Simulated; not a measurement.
# KCoF3, PBE: a self-consistent calculation at fixed positions

Program: an electronic-structure code (development build), plane waves with its own PAW datasets. The cell is a known structure type with other elements put in, at an estimated volume. It was generated, and needn't be a real material.

## Input

Lengths are in Å, energies in eV and positions fractional. Keys for the starting density, mixing and convergence are left out.

```yaml
crystal:
  lattice:
    - [3.948958, 0.0, 0.0]
    - [0.0, 3.948958, 0.0]
    - [0.0, 0.0, 3.948958]
  atoms:
    - { symbol: K, position: [0.5, 0.5, 0.5] }
    - { symbol: Co, position: [0.0, 0.0, 0.0] }
    - { symbol: F, position: [0.5, 0.0, 0.0] }
    - { symbol: F, position: [0.0, 0.5, 0.0] }
    - { symbol: F, position: [0.0, 0.0, 0.5] }
kpoints:
  mp_grid: { grid: [5, 5, 5], shift: [0.0, 0.0, 0.0] }
magnetization:
  spin_polarized: false
scf:
  occupations: { method: fermi_dirac }
  lower_state_search: "off"
hamiltonian:
  pseudopotentials: { kind: paw }
  xc: pbe
basis:
  ecutwfc: 420
```

## Result

- Free energy: -9090.7795 eV per cell, -1818.1559 eV per atom (its zero depends on the PAW datasets)
- Energy extrapolated to zero smearing: -9090.7343 eV per cell
- Valence electrons: 47
- k-points at the start of the run: 10
- Spin: not polarised

Electrons near each atom are the smooth valence density's integral over a sphere (radii in Å: K 1.40, Co 1.39, F 0.96). The spheres may overlap, only waves up to 11 Å⁻¹ are summed, and the values aren't ionic charges.

| Atom | Electrons |
|---|---|
| K 1 | 7.85 |
| Co 2 | 16.99 |
| F 3 | 6.73 |
| F 4 | 6.73 |
| F 5 | 6.73 |

Long-wave Fourier components of the smooth valence density, as its integral over the cell times exp(-iG·r), in electrons:

| h k l | d, Å | Re | Im |
|---|---|---|---|
| 0 0 1 | 3.949 | 13.8 | 0.00 |
| 0 1 0 | 3.949 | 13.8 | 0.00 |
| 1 0 0 | 3.949 | 13.8 | 0.00 |
| 0 1 1 | 2.792 | 11.5 | 0.00 |
| 0 1 -1 | 2.792 | 11.5 | 0.00 |
| 1 0 1 | 2.792 | 11.5 | 0.00 |
| 1 0 -1 | 2.792 | 11.5 | 0.00 |
| 1 1 0 | 2.792 | 11.5 | 0.00 |
| 1 -1 0 | 2.792 | 11.5 | 0.00 |
| 1 1 1 | 2.280 | -6.60 | 0.00 |
| 1 1 -1 | 2.280 | -6.60 | 0.00 |
| 1 -1 1 | 2.280 | -6.60 | 0.00 |
| 1 -1 -1 | 2.280 | -6.60 | 0.00 |
| 0 0 2 | 1.974 | 24.1 | 0.00 |

This state isn't known to be the ground state.
